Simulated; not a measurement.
# Ag5Ba2LaS6, PBE: a self-consistent calculation at fixed positions

Program: an electronic-structure code (development build), plane waves with its own PAW datasets. The cell is a slab in vacuum. It was generated, and needn't be a real material.

## Input

Lengths are in Å, energies in eV and positions fractional. Keys for the starting density, mixing and convergence are left out.

```yaml
crystal:
  lattice:
    - [4.171772, 0.0, 0.0]
    - [0.096699, -11.086193, 0.0]
    - [0.0, 0.0, 22.97941356]
  atoms:
    - { symbol: Ag, position: [0.569206, 0.817936, 0.6301037] }
    - { symbol: Ag, position: [0.535943, 0.320333, 0.60860552] }
    - { symbol: Ag, position: [0.54784, 0.059139, 0.62588264] }
    - { symbol: Ba, position: [0.053064, 0.328534, 0.46510788] }
    - { symbol: Ba, position: [0.568807, 0.725912, 0.46653527] }
    - { symbol: La, position: [0.056313, 0.554316, 0.61906206] }
    - { symbol: S, position: [0.037229, 0.9212, 0.41777471] }
    - { symbol: S, position: [0.59588, 0.1363, 0.53321269] }
    - { symbol: S, position: [0.051301, 0.552087, 0.4023744] }
    - { symbol: S, position: [0.562342, 0.492041, 0.53356697] }
    - { symbol: Ag, position: [0.035517, 0.017676, 0.52967253] }
    - { symbol: Ag, position: [0.528565, 0.055949, 0.41878481] }
    - { symbol: S, position: [0.964664, 0.801925, 0.57110521] }
    - { symbol: S, position: [0.527607, 0.273875, 0.3698963] }
kpoints:
  mp_grid: { grid: [4, 2, 1], shift: [0.0, 0.5, 0.0] }
magnetization:
  spin_polarized: false
scf:
  occupations: { method: cold, width: 0.0855 }
  lower_state_search: "off"
hamiltonian:
  pseudopotentials: { kind: paw }
  xc: pbe
efield:
  axis: 3
  dipole_correction: true
basis:
  ecutwfc: 420
```

## Result

- Free energy: -61518.3335 eV per cell, -4394.1667 eV per atom (its zero depends on the PAW datasets)
- Energy extrapolated to zero smearing: -61518.3330 eV per cell
- Valence electrons: 162
- k-points at the start of the run: 4
- Spin: not polarised

Electrons near each atom are the smooth valence density's integral over a sphere (radii in Å: Ag 1.40, Ba 1.40, La 1.40, S 1.32). The spheres may overlap, only waves up to 11 Å⁻¹ are summed, and the values aren't ionic charges.

| Atom | Electrons |
|---|---|
| Ag 1 | 18.20 |
| Ag 2 | 17.98 |
| Ag 3 | 18.05 |
| Ba 4 | 7.42 |
| Ba 5 | 7.37 |
| La 6 | 8.13 |
| S 7 | 5.20 |
| S 8 | 5.50 |
| S 9 | 5.09 |
| S 10 | 5.32 |
| Ag 11 | 18.16 |
| Ag 12 | 17.93 |
| S 13 | 5.51 |
| S 14 | 5.02 |

Long-wave Fourier components of the smooth valence density, as its integral over the cell times exp(-iG·r), in electrons:

| h k l | d, Å | Re | Im |
|---|---|---|---|
| 0 0 1 | 22.979 | -134 | 30.7 |
| 0 0 2 | 11.490 | 64.8 | -41.2 |
| 0 1 0 | 11.086 | 35.9 | -11.0 |
| 0 1 1 | 9.985 | -35.4 | 14.2 |
| 0 1 -1 | 9.985 | -25.8 | 5.52 |
| 0 1 2 | 7.978 | 22.6 | -11.1 |
| 0 1 -2 | 7.978 | 12.7 | -2.16 |
| 0 0 3 | 7.660 | 6.98 | 25.9 |
| 0 1 3 | 6.302 | -3.63 | 1.85 |
| 0 1 -3 | 6.302 | -3.45 | 1.98 |
| 0 0 4 | 5.745 | -48.1 | 3.60 |
| 0 2 0 | 5.543 | 17.3 | -0.20 |
| 0 2 1 | 5.388 | -25.8 | -2.20 |
| 0 2 -1 | 5.388 | -8.11 | 5.71 |

This state isn't known to be the ground state.
